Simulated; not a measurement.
# PbMnO3, a composed functional: a self-consistent calculation at fixed positions

Program: an electronic-structure code (development build), plane waves with its own PAW datasets. The cell is a known structure type with other elements put in, at an estimated volume. It was generated, and needn't be a real material.

## Input

Lengths are in Å, energies in eV and positions fractional. Keys for the starting density, mixing and convergence are left out.

```yaml
crystal:
  lattice:
    - [4.00877093, 0.0, 0.0]
    - [0.0, 4.00877093, 0.0]
    - [0.0, 0.0, 4.00877093]
  atoms:
    - { symbol: Pb, position: [0.0, 0.0, 0.0] }
    - { symbol: Mn, position: [0.5, 0.5, 0.5] }
    - { symbol: O, position: [0.0, 0.5, 0.5] }
    - { symbol: O, position: [0.5, 0.0, 0.5] }
    - { symbol: O, position: [0.5, 0.5, 0.0] }
kpoints:
  mp_grid: { grid: [5, 5, 5], shift: [0.5, 0.5, 0.5] }
magnetization:
  spin_polarized: false
scf:
  occupations: { method: fermi_dirac }
  lower_state_search: "off"
hamiltonian:
  pseudopotentials: { kind: paw }
  xc: { exchange: b88, correlation: lyp }
basis:
  ecutwfc: 420
```

## Result

- Free energy: -17547.4506 eV per cell, -3509.4901 eV per atom (its zero depends on the PAW datasets)
- Energy extrapolated to zero smearing: -17547.3429 eV per cell
- Valence electrons: 47
- k-points at the start of the run: 10
- Spin: not polarised

Electrons near each atom are the smooth valence density's integral over a sphere (radii in Å: Pb 1.40, Mn 1.40, O 0.95). The spheres may overlap, only waves up to 11 Å⁻¹ are summed, and the values aren't ionic charges.

| Atom | Electrons |
|---|---|
| Pb 1 | 11.71 |
| Mn 2 | 14.94 |
| O 3 | 5.58 |
| O 4 | 5.58 |
| O 5 | 5.58 |

Long-wave Fourier components of the smooth valence density, as the integral over the cell of the density times exp(-iG·r), in electrons:

| h k l | d, Å | Re | Im |
|---|---|---|---|
| 0 0 1 | 4.009 | -7.51 | 0.00 |
| 0 1 0 | 4.009 | -7.51 | 0.00 |
| 1 0 0 | 4.009 | -7.51 | 0.00 |
| 0 1 1 | 2.835 | 12.6 | 0.00 |
| 0 1 -1 | 2.835 | 12.6 | 0.00 |
| 1 0 1 | 2.835 | 12.6 | 0.00 |
| 1 0 -1 | 2.835 | 12.6 | 0.00 |
| 1 1 0 | 2.835 | 12.6 | 0.00 |
| 1 -1 0 | 2.835 | 12.6 | 0.00 |
| 1 1 1 | 2.314 | 7.70 | 0.00 |
| 1 1 -1 | 2.314 | 7.70 | 0.00 |
| 1 -1 1 | 2.314 | 7.70 | 0.00 |
| 1 -1 -1 | 2.314 | 7.70 | 0.00 |
| 0 0 2 | 2.004 | 20.8 | 0.00 |

This state isn't known to be the ground state. Spin polarisation was switched off, and a magnetic state may lie much lower.
